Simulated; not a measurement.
# S6N4O4, BLYP: a self-consistent calculation at fixed positions

Program: an electronic-structure code (development build), plane waves with its own PAW datasets. The cell is a slab in vacuum. It was generated, and needn't be a real material.

## Input

Lengths are in Å, energies in eV and positions fractional. Keys for the starting density, mixing and convergence are left out.

```yaml
crystal:
  lattice:
    - [6.725901, 0.0, 0.0]
    - [-0.124415, 4.52316, 0.0]
    - [0.0, 0.0, 22.5507561]
  atoms:
    - { symbol: S, position: [0.000631, 0.485597, 0.60876665] }
    - { symbol: S, position: [0.667874, 0.467171, 0.39153293] }
    - { symbol: S, position: [0.167925, 0.039963, 0.38960313] }
    - { symbol: S, position: [0.491683, 0.027312, 0.60590992] }
    - { symbol: "N", position: [0.915208, 0.388778, 0.54739769] }
    - { symbol: "N", position: [0.74937, 0.36941, 0.45351046] }
    - { symbol: "N", position: [0.255582, 0.134235, 0.44957658] }
    - { symbol: "N", position: [0.407678, 0.107386, 0.54540643] }
    - { symbol: O, position: [0.008147, 0.805326, 0.62307251] }
    - { symbol: O, position: [0.643334, 0.796882, 0.3769275] }
    - { symbol: O, position: [0.145345, 0.706898, 0.37725098] }
    - { symbol: O, position: [0.502305, 0.713496, 0.62223179] }
    - { symbol: S, position: [0.826644, 0.621796, 0.49667725] }
    - { symbol: S, position: [0.324225, 0.869019, 0.49896383] }
kpoints:
  mp_grid: { grid: [3, 4, 1], shift: [0.0, 0.0, 0.0] }
magnetization:
  spin_polarized: false
scf:
  occupations: { method: fermi_dirac }
  lower_state_search: "off"
hamiltonian:
  pseudopotentials: { kind: paw }
  xc: blyp
efield:
  axis: 3
  dipole_correction: true
basis:
  ecutwfc: 420
```

## Result

- Free energy: -9249.0014 eV per cell, -660.6430 eV per atom (its zero depends on the PAW datasets)
- Energy extrapolated to zero smearing: -9249.0012 eV per cell
- Valence electrons: 80
- k-points at the start of the run: 7
- Spin: not polarised

Electrons near each atom are the smooth valence density's integral over a sphere (radii in Å: S 1.32, N 1.02, O 0.95). The spheres may overlap, only waves up to 11 Å⁻¹ are summed, and the values aren't ionic charges.

| Atom | Electrons |
|---|---|
| S 1 | 6.99 |
| S 2 | 6.70 |
| S 3 | 6.82 |
| S 4 | 7.17 |
| N 5 | 5.22 |
| N 6 | 5.32 |
| N 7 | 5.22 |
| N 8 | 5.38 |
| O 9 | 5.82 |
| O 10 | 5.72 |
| O 11 | 5.74 |
| O 12 | 5.84 |
| S 13 | 6.27 |
| S 14 | 6.14 |

Long-wave Fourier components of the smooth valence density, as its integral over the cell times exp(-iG·r), in electrons:

| h k l | d, Å | Re | Im |
|---|---|---|---|
| 0 0 1 | 22.551 | -66.2 | -0.42 |
| 0 0 2 | 11.275 | 32.5 | 0.58 |
| 0 0 3 | 7.517 | 2.92 | -0.42 |
| 1 0 0 | 6.723 | -0.07 | -0.74 |
| 1 0 1 | 6.443 | 0.37 | 0.76 |
| 1 0 -1 | 6.443 | -0.08 | 0.34 |
| 1 0 2 | 5.775 | -0.67 | -0.35 |
| 1 0 -2 | 5.775 | 0.08 | 0.18 |
| 0 0 4 | 5.638 | -22.9 | 0.15 |
| 1 0 3 | 5.011 | 0.75 | -0.25 |
| 1 0 -3 | 5.011 | -0.06 | -0.53 |
| 0 1 0 | 4.523 | 0.46 | 11.4 |
| 0 0 5 | 4.510 | 21.6 | -0.01 |
| 0 1 1 | 4.435 | -0.94 | -6.50 |

This state isn't known to be the ground state.
